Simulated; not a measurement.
# N2As2Mo6, PBE with spin-orbit coupling: a self-consistent calculation at fixed positions

Program: an electronic-structure code (development build), plane waves with its own PAW datasets. The cell is a known structure type with other elements put in, at an estimated volume. It was generated, and needn't be a real material.

## Input

Lengths are in Å, energies in eV and positions fractional. Keys for the starting density, mixing and convergence are left out.

```yaml
crystal:
  lattice:
    - [0.0, 5.686474, 0.0]
    - [5.686474, 0.0, 0.0]
    - [2.843237, 2.843237, -4.278647]
  atoms:
    - { symbol: "N", position: [0.0, 0.0, 0.0] }
    - { symbol: "N", position: [0.5, 0.5, 0.0] }
    - { symbol: As, position: [0.75, 0.25, 0.5] }
    - { symbol: As, position: [0.25, 0.75, 0.5] }
    - { symbol: Mo, position: [0.685, 0.185, 0.0] }
    - { symbol: Mo, position: [0.185, 0.315, 0.0] }
    - { symbol: Mo, position: [0.315, 0.815, 0.0] }
    - { symbol: Mo, position: [0.815, 0.685, 0.0] }
    - { symbol: Mo, position: [0.25, 0.25, 0.5] }
    - { symbol: Mo, position: [0.75, 0.75, 0.5] }
kpoints:
  mp_grid: { grid: [4, 4, 4], shift: [0.0, 0.0, 0.0] }
magnetization:
  noncollinear: true
  spin_orbit: true
scf:
  occupations: { method: fermi_dirac, width: 0.0571 }
hamiltonian:
  pseudopotentials: { kind: paw_fr }
  xc: pbe
basis:
  ecutwfc: 420
```

## Result

- Free energy: -40225.0695 eV per cell, -4022.5070 eV per atom (its zero depends on the PAW datasets)
- Energy extrapolated to zero smearing: -40225.0268 eV per cell
- Valence electrons: 124
- k-points at the start of the run: 64 (the crystal's symmetry wasn't imposed)
- Spin: spinor wavefunctions, with every site's spin moment under 0.01 μB

Electrons near each atom are the smooth valence density's integral over a sphere (radii in Å: N 1.02, As 1.40, Mo 1.40). The spheres may overlap, only waves up to 11 Å⁻¹ are summed, and the values aren't ionic charges.

| Atom | Electrons |
|---|---|
| N 1 | 5.20 |
| N 2 | 5.20 |
| As 3 | 14.38 |
| As 4 | 14.38 |
| Mo 5 | 12.98 |
| Mo 6 | 12.98 |
| Mo 7 | 12.98 |
| Mo 8 | 12.98 |
| Mo 9 | 12.77 |
| Mo 10 | 12.77 |

Long-wave Fourier components of the smooth valence density, as its integral over the cell times exp(-iG·r), in electrons:

| h k l | d, Å | Re | Im |
|---|---|---|---|
| 0 0 1 | 4.279 | 4.40 | 0.00 |
| 1 1 1 | 4.021 | -2.25 | 0.00 |
| 1 -1 0 | 4.021 | -2.25 | 0.00 |
| 1 1 0 | 2.930 | 6.36 | 0.00 |
| 1 1 2 | 2.930 | 6.36 | 0.00 |
| 1 -1 1 | 2.930 | 6.36 | 0.00 |
| 1 -1 -1 | 2.930 | 6.36 | 0.00 |
| 0 2 1 | 2.843 | 20.3 | 0.00 |
| 2 0 1 | 2.843 | 20.3 | 0.00 |
| 1 2 1 | 2.438 | 16.1 | 0.00 |
| 1 2 2 | 2.438 | 16.1 | 0.00 |
| 1 -2 0 | 2.438 | -16.1 | 0.00 |
| 1 -2 -1 | 2.438 | -16.1 | 0.00 |
| 2 1 1 | 2.438 | -16.1 | 0.00 |

This state isn't known to be the ground state.
